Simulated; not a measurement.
# NaV, LDA with spin-orbit coupling: a self-consistent calculation at fixed positions

Program: an electronic-structure code (development build), plane waves with its own PAW datasets. The cell is a known structure type with other elements put in, at an estimated volume. It was generated, and needn't be a real material.

## Input

Lengths are in Å, energies in eV and positions fractional. Keys for the starting density, mixing and convergence are left out.

```yaml
crystal:
  lattice:
    - [0.0, 2.38394393, 2.38394393]
    - [2.38394393, 0.0, 2.38394393]
    - [2.38394393, 2.38394393, 0.0]
  atoms:
    - { symbol: Na, position: [0.0, 0.0, 0.0] }
    - { symbol: V, position: [0.5, 0.5, 0.5], spin: 2, spin_axis: [0.0, 0.70711, 0.70711] }
kpoints:
  mp_grid: { grid: [6, 6, 6], shift: [0.0, 0.0, 0.0] }
magnetization:
  noncollinear: true
  spin_orbit: true
scf:
  occupations: { method: fermi_dirac }
hamiltonian:
  pseudopotentials: { kind: paw_fr }
  xc: lda
basis:
  ecutwfc: 420
```

## Result

- Free energy: -4321.9580 eV per cell, -2160.9790 eV per atom (its zero depends on the PAW datasets)
- Energy extrapolated to zero smearing: -4321.9193 eV per cell
- Valence electrons: 22
- k-points at the start of the run: 46
- Spin: spinor wavefunctions
- Total spin moment of the cell: about (0.0, 1.3, 1.3) μB

Electrons near each atom are the smooth valence density's integral over a sphere (radii in Å: Na 1.40, V 1.40). The spheres may overlap, only waves up to 11 Å⁻¹ are summed, and the values aren't ionic charges. The spin moments are the program's own, under a smooth weight round each atom that overlaps its neighbours', so an atom can show some of a neighbour's spin and they needn't add up to the total.

| Atom | Electrons | Spin moment (x, y, z), μB |
|---|---|---|
| Na 1 | 9.28 | 0.00, 0.15, 0.15 |
| V 2 | 12.12 | 0.00, 1.03, 1.03 |

Long-wave Fourier components of the smooth valence density, as its integral over the cell times exp(-iG·r), in electrons:

| h k l | d, Å | Re | Im |
|---|---|---|---|
| 0 0 1 | 2.753 | -1.47 | 0.00 |
| 0 1 0 | 2.753 | -1.47 | 0.00 |
| 1 0 0 | 2.753 | -1.47 | 0.00 |
| 1 1 1 | 2.753 | -1.47 | 0.00 |
| 0 1 1 | 2.384 | 12.7 | 0.00 |
| 1 0 1 | 2.384 | 12.7 | 0.00 |
| 1 1 0 | 2.384 | 12.7 | 0.00 |
| 0 1 -1 | 1.686 | 9.19 | 0.00 |
| 1 0 -1 | 1.686 | 9.19 | 0.00 |
| 1 1 2 | 1.686 | 9.19 | 0.00 |
| 1 2 1 | 1.686 | 9.19 | 0.00 |
| 1 -1 0 | 1.686 | 9.19 | 0.00 |
| 2 1 1 | 1.686 | 9.19 | 0.00 |
| 0 1 2 | 1.438 | 0.26 | 0.00 |

This state isn't known to be the ground state.
